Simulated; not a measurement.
# Sm2Cl4, PBE: a self-consistent calculation at fixed positions

Program: an electronic-structure code (development build), plane waves with its own PAW datasets. The cell is a known structure type with other elements put in, at an estimated volume. It was generated, and needn't be a real material.

## Input

Lengths are in Å, energies in eV and positions fractional. Keys for the starting density, mixing and convergence are left out.

```yaml
crystal:
  lattice:
    - [3.46644142, 3.46644142, 0.0]
    - [-3.46644142, 3.46644142, 0.0]
    - [0.0, 0.0, 6.93288285]
  atoms:
    - { symbol: Sm, position: [0.0, 0.0, 0.0], spin: 6.0 }
    - { symbol: Sm, position: [0.5, 0.5, 0.5], spin: 6.0 }
    - { symbol: Cl, position: [0.5, 0.0, 0.25] }
    - { symbol: Cl, position: [0.0, 0.5, 0.75] }
    - { symbol: Cl, position: [0.5, 0.0, 0.75] }
    - { symbol: Cl, position: [0.0, 0.5, 0.25] }
kpoints:
  mp_grid: { grid: [4, 4, 3], shift: [0.5, 0.5, 0.5] }
magnetization:
  spin_polarized: true
scf:
  occupations: { method: fermi_dirac, width: 0.0747 }
hamiltonian:
  pseudopotentials: { kind: paw }
  xc: pbe
basis:
  ecutwfc: 420
```

## Result

- Free energy: -20821.1802 eV per cell, -3470.1967 eV per atom (its zero depends on the PAW datasets)
- Energy extrapolated to zero smearing: -20821.0543 eV per cell
- Valence electrons: 60
- k-points at the start of the run: 6
- Spin: collinear
- Total spin moment of the cell: about 12.0 μB

Electrons near each atom are the smooth valence density's integral over a sphere (radii in Å: Sm 1.40, Cl 1.28). The spheres may overlap, only waves up to 11 Å⁻¹ are summed, and the values aren't ionic charges. The spin moments are the program's own, from other spheres that don't overlap.

| Atom | Electrons | Spin moment, μB |
|---|---|---|
| Sm 1 | 13.74 | 5.85 |
| Sm 2 | 13.74 | 5.85 |
| Cl 3 | 6.26 | -0.01 |
| Cl 4 | 6.26 | -0.01 |
| Cl 5 | 6.26 | -0.01 |
| Cl 6 | 6.26 | -0.01 |

Long-wave Fourier components of the smooth valence density, as the integral over the cell of the density times exp(-iG·r), in electrons:

| h k l | d, Å | Re | Im |
|---|---|---|---|
| 1 0 1 | 4.003 | 22.0 | 0.00 |
| 1 0 -1 | 4.003 | 22.0 | 0.00 |
| 0 1 1 | 4.003 | 22.0 | 0.00 |
| 0 1 -1 | 4.003 | 22.0 | 0.00 |
| 0 0 2 | 3.466 | 2.96 | 0.00 |
| 1 -1 0 | 3.466 | 2.96 | 0.00 |
| 1 1 0 | 3.466 | 2.96 | 0.00 |
| 1 1 2 | 2.451 | 24.2 | 0.00 |
| 1 1 -2 | 2.451 | 24.2 | 0.00 |
| 1 -1 2 | 2.451 | 24.2 | 0.00 |
| 1 -1 -2 | 2.451 | 24.2 | 0.00 |
| 2 0 0 | 2.451 | 24.2 | 0.00 |
| 0 2 0 | 2.451 | 24.2 | 0.00 |
| 0 1 3 | 2.090 | 11.4 | 0.00 |

This state isn't known to be the ground state. An open f shell has many self-consistent states, and a run often ends in a higher one.
